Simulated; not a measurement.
# IAs4O6K, PBE: a self-consistent calculation at fixed positions

Program: an electronic-structure code (development build), plane waves with its own PAW datasets. The cell is strained, with displaced atoms. It was generated, and needn't be a real material.

## Input

Lengths are in Å, energies in eV and positions fractional. Keys for the starting density, mixing and convergence are left out.

```yaml
crystal:
  lattice:
    - [2.634351, 4.55641, 0.113385]
    - [-2.570778, 4.519706, 0.037141]
    - [0.132481, 0.151006, 9.17915]
  atoms:
    - { symbol: I, position: [0.006877, 0.984511, 0.991995] }
    - { symbol: As, position: [0.320541, 0.330027, 0.216563] }
    - { symbol: As, position: [0.670535, 0.693428, 0.220396] }
    - { symbol: As, position: [0.30655, 0.353137, 0.77629] }
    - { symbol: As, position: [0.64817, 0.673383, 0.790405] }
    - { symbol: O, position: [0.485875, 0.486451, 0.322936] }
    - { symbol: O, position: [0.495193, 0.025524, 0.327638] }
    - { symbol: O, position: [0.986183, 0.51952, 0.322331] }
    - { symbol: O, position: [0.999662, 0.505023, 0.693113] }
    - { symbol: O, position: [0.488459, 0.99856, 0.679072] }
    - { symbol: O, position: [0.483326, 0.49405, 0.686139] }
    - { symbol: K, position: [0.999659, 0.001332, 0.502547] }
kpoints:
  mp_grid: { grid: [4, 4, 2], shift: [0.0, 0.0, 0.0] }
magnetization:
  spin_polarized: false
scf:
  occupations: { method: fermi_dirac }
  lower_state_search: "off"
hamiltonian:
  pseudopotentials: { kind: paw }
  xc: pbe
basis:
  ecutwfc: 420
```

## Result

- Free energy: -31878.4154 eV per cell, -2656.5346 eV per atom (its zero depends on the PAW datasets)
- Energy extrapolated to zero smearing: -31878.4154 eV per cell
- Valence electrons: 122
- k-points at the start of the run: 20
- Spin: not polarised

Electrons near each atom are the smooth valence density's integral over a sphere (radii in Å: I 1.40, As 1.40, O 0.95, K 1.40). The spheres may overlap, only waves up to 11 Å⁻¹ are summed, and the values aren't ionic charges.

| Atom | Electrons |
|---|---|
| I 1 | 15.11 |
| As 2 | 15.47 |
| As 3 | 14.97 |
| As 4 | 16.26 |
| As 5 | 14.96 |
| O 6 | 5.72 |
| O 7 | 5.87 |
| O 8 | 5.85 |
| O 9 | 5.97 |
| O 10 | 5.80 |
| O 11 | 5.91 |
| K 12 | 7.79 |

Long-wave Fourier components of the smooth valence density, as the integral over the cell of the density times exp(-iG·r), in electrons:

| h k l | d, Å | Re | Im |
|---|---|---|---|
| 0 0 1 | 9.172 | 4.49 | 1.32 |
| 0 0 2 | 4.586 | -44.6 | 3.02 |
| 1 0 0 | 4.540 | -13.2 | -3.69 |
| 1 1 0 | 4.536 | -17.5 | 3.03 |
| 0 1 0 | 4.488 | -13.7 | 2.33 |
| 1 0 1 | 4.137 | 8.85 | 0.46 |
| 1 1 1 | 4.120 | 7.56 | 2.71 |
| 0 1 -1 | 4.045 | 6.06 | 4.55 |
| 0 1 1 | 4.018 | 4.70 | 0.37 |
| 1 1 -1 | 4.014 | 3.23 | -4.41 |
| 1 0 -1 | 4.003 | 4.27 | -0.31 |
| 1 0 2 | 3.295 | 37.3 | 2.55 |
| 1 1 2 | 3.279 | 44.4 | 0.18 |
| 0 1 -2 | 3.221 | 42.2 | 1.28 |

This state isn't known to be the ground state.
